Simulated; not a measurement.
# CuC2N2S2, r2SCAN +U with spin-orbit coupling: a self-consistent calculation at fixed positions

Program: an electronic-structure code (development build), plane waves with its own PAW datasets. The cell is strained, with displaced atoms. It was generated, and needn't be a real material.

## Input

Lengths are in Å, energies in eV and positions fractional. Keys for the starting density, mixing and convergence are left out.

```yaml
crystal:
  lattice:
    - [3.74695, 0.021481, 0.005526]
    - [1.617308, 5.21593, -0.097891]
    - [0.513203, 0.997275, 5.747802]
  atoms:
    - { symbol: Cu, position: [0.995163, 0.013771, 0.982447], spin: 1, spin_axis: [0.08763, 0.17029, 0.98149] }
    - { symbol: C, position: [0.233238, 0.487451, 0.769151] }
    - { symbol: C, position: [0.816876, 0.49165, 0.223817] }
    - { symbol: "N", position: [0.853599, 0.270312, 0.147279] }
    - { symbol: "N", position: [0.144082, 0.734822, 0.817348] }
    - { symbol: S, position: [0.342003, 0.214005, 0.725038] }
    - { symbol: S, position: [0.66716, 0.80735, 0.292484] }
kpoints:
  mp_grid: { grid: [5, 4, 3], shift: [0.5, 0.0, 0.5] }
magnetization:
  noncollinear: true
  spin_orbit: true
scf:
  occupations: { method: fermi_dirac, width: 0.0172 }
hamiltonian:
  pseudopotentials: { kind: paw_fr }
  xc: r2scan
  hubbard:
    projectors: all-electron-ortho-atomic
    sites: [{ species: Cu, l: d, u_eff: 5.29 }]
basis:
  ecutwfc: 500
```

## Result

- Free energy: -9707.5463 eV per cell, -1386.7923 eV per atom (its zero depends on the PAW datasets)
- Energy extrapolated to zero smearing: -9707.5463 eV per cell
- Valence electrons: 49
- k-points at the start of the run: 60
- Spin: spinor wavefunctions
- Total spin moment of the cell: about (-0.1, -0.2, -1.0) μB

Electrons near each atom are the smooth valence density's integral over a sphere (radii in Å: Cu 1.40, C 1.06, N 1.02, S 1.32). The spheres may overlap, only waves up to 11 Å⁻¹ are summed, and the values aren't ionic charges. The spin moments are the program's own, under a smooth weight round each atom that overlaps its neighbours', so an atom can show some of a neighbour's spin and they needn't add up to the total.

| Atom | Electrons | Spin moment (x, y, z), μB |
|---|---|---|
| Cu 1 | 19.34 | -0.04, -0.08, -0.47 |
| C 2 | 4.48 | 0.00, 0.00, -0.02 |
| C 3 | 4.13 | 0.00, 0.00, -0.01 |
| N 4 | 5.14 | -0.01, -0.03, -0.16 |
| N 5 | 5.00 | -0.02, -0.04, -0.23 |
| S 6 | 6.01 | -0.01, -0.01, -0.06 |
| S 7 | 5.43 | -0.01, -0.02, -0.13 |

Eigenvalues of the Hubbard occupation matrices (spin and orbital together):

- Cu 1 3d: 0.57 0.97 0.98 0.98 0.99 0.99 0.99 0.99 1.00 1.00

Long-wave Fourier components of the smooth valence density, as the integral over the cell of the density times exp(-iG·r), in electrons:

| h k l | d, Å | Re | Im |
|---|---|---|---|
| 0 0 1 | 5.765 | 20.8 | 2.57 |
| 0 1 0 | 5.147 | 12.2 | -1.96 |
| 0 1 1 | 4.166 | 14.7 | -1.27 |
| 0 1 -1 | 3.580 | 13.8 | -3.72 |
| 1 0 0 | 3.570 | 18.1 | 0.32 |
| 1 1 0 | 3.441 | 13.2 | -0.15 |
| 1 1 1 | 3.156 | 8.32 | 0.89 |
| 1 0 1 | 3.092 | 30.5 | 1.83 |
| 1 0 -1 | 2.981 | 4.33 | -0.29 |
| 0 0 2 | 2.883 | 2.61 | 2.70 |
| 1 1 -1 | 2.787 | 25.4 | -3.48 |
| 0 1 2 | 2.695 | 9.83 | 1.72 |
| 1 -1 0 | 2.600 | 10.4 | 1.81 |
| 0 2 0 | 2.574 | 7.73 | -1.14 |

This state isn't known to be the ground state.
